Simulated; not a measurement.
# Pb3Lu, a composed functional: a self-consistent calculation at fixed positions

Program: an electronic-structure code (development build), plane waves with its own PAW datasets. The cell matches entry 1522521 of the Crystallography Open Database, at 1.015 times its volume per atom.

## Input

Lengths are in Å, energies in eV and positions fractional. Keys for the starting density, mixing and convergence are left out.

```yaml
crystal:
  lattice:
    - [4.810157, 0.0, 0.0]
    - [0.0, 4.810157, 0.0]
    - [0.0, 0.0, 4.810157]
  atoms:
    - { symbol: Pb, position: [0.0, 0.5, 0.5] }
    - { symbol: Pb, position: [0.5, 0.0, 0.5] }
    - { symbol: Pb, position: [0.5, 0.5, 0.0] }
    - { symbol: Lu, position: [0.0, 0.0, 0.0] }
kpoints:
  mp_grid: { grid: [2, 2, 2], shift: [0, 0, 0] }
magnetization:
  spin_polarized: false
scf:
  occupations: { method: methfessel_paxton, width: 0.0167 }
hamiltonian:
  pseudopotentials: { kind: paw }
  xc: { exchange: pbe, correlation: pbe, exx: { coeff: 0.439 } }
basis:
  ecutwfc: 420
```

## Result

The hybrid ran on the mesh above. Its free energy and density were then corrected to a 4×4×4 mesh, by adding the change that a PBE run showed between the two meshes.

- Free energy: -50451.3059 eV per cell, -12612.8265 eV per atom (its zero depends on the PAW datasets)
- Valence electrons: 67
- k-points at the start of the run: 4
- Spin: not polarised

Electrons near each atom are the smooth valence density's integral over a sphere (radii in Å: Pb 1.40, Lu 1.40). The spheres may overlap, only waves up to 11 Å⁻¹ are summed, and the values aren't ionic charges.

| Atom | Electrons |
|---|---|
| Pb 1 | 12.04 |
| Pb 2 | 12.04 |
| Pb 3 | 12.04 |
| Lu 4 | 22.68 |

Long-wave Fourier components of the smooth valence density, as its integral over the cell times exp(-iG·r), in electrons:

| h k l | d, Å | Re | Im |
|---|---|---|---|
| 0 0 1 | 4.810 | 10.3 | 0.00 |
| 0 1 0 | 4.810 | 10.3 | 0.00 |
| 1 0 0 | 4.810 | 10.3 | 0.00 |
| 0 1 1 | 3.401 | 9.75 | 0.00 |
| 0 1 -1 | 3.401 | 9.75 | 0.00 |
| 1 0 1 | 3.401 | 9.75 | 0.00 |
| 1 0 -1 | 3.401 | 9.75 | 0.00 |
| 1 1 0 | 3.401 | 9.75 | 0.00 |
| 1 -1 0 | 3.401 | 9.75 | 0.00 |
| 1 1 1 | 2.777 | 36.9 | 0.00 |
| 1 1 -1 | 2.777 | 36.9 | 0.00 |
| 1 -1 1 | 2.777 | 36.9 | 0.00 |
| 1 -1 -1 | 2.777 | 36.9 | 0.00 |
| 0 0 2 | 2.405 | 31.9 | 0.00 |

This state isn't known to be the ground state.
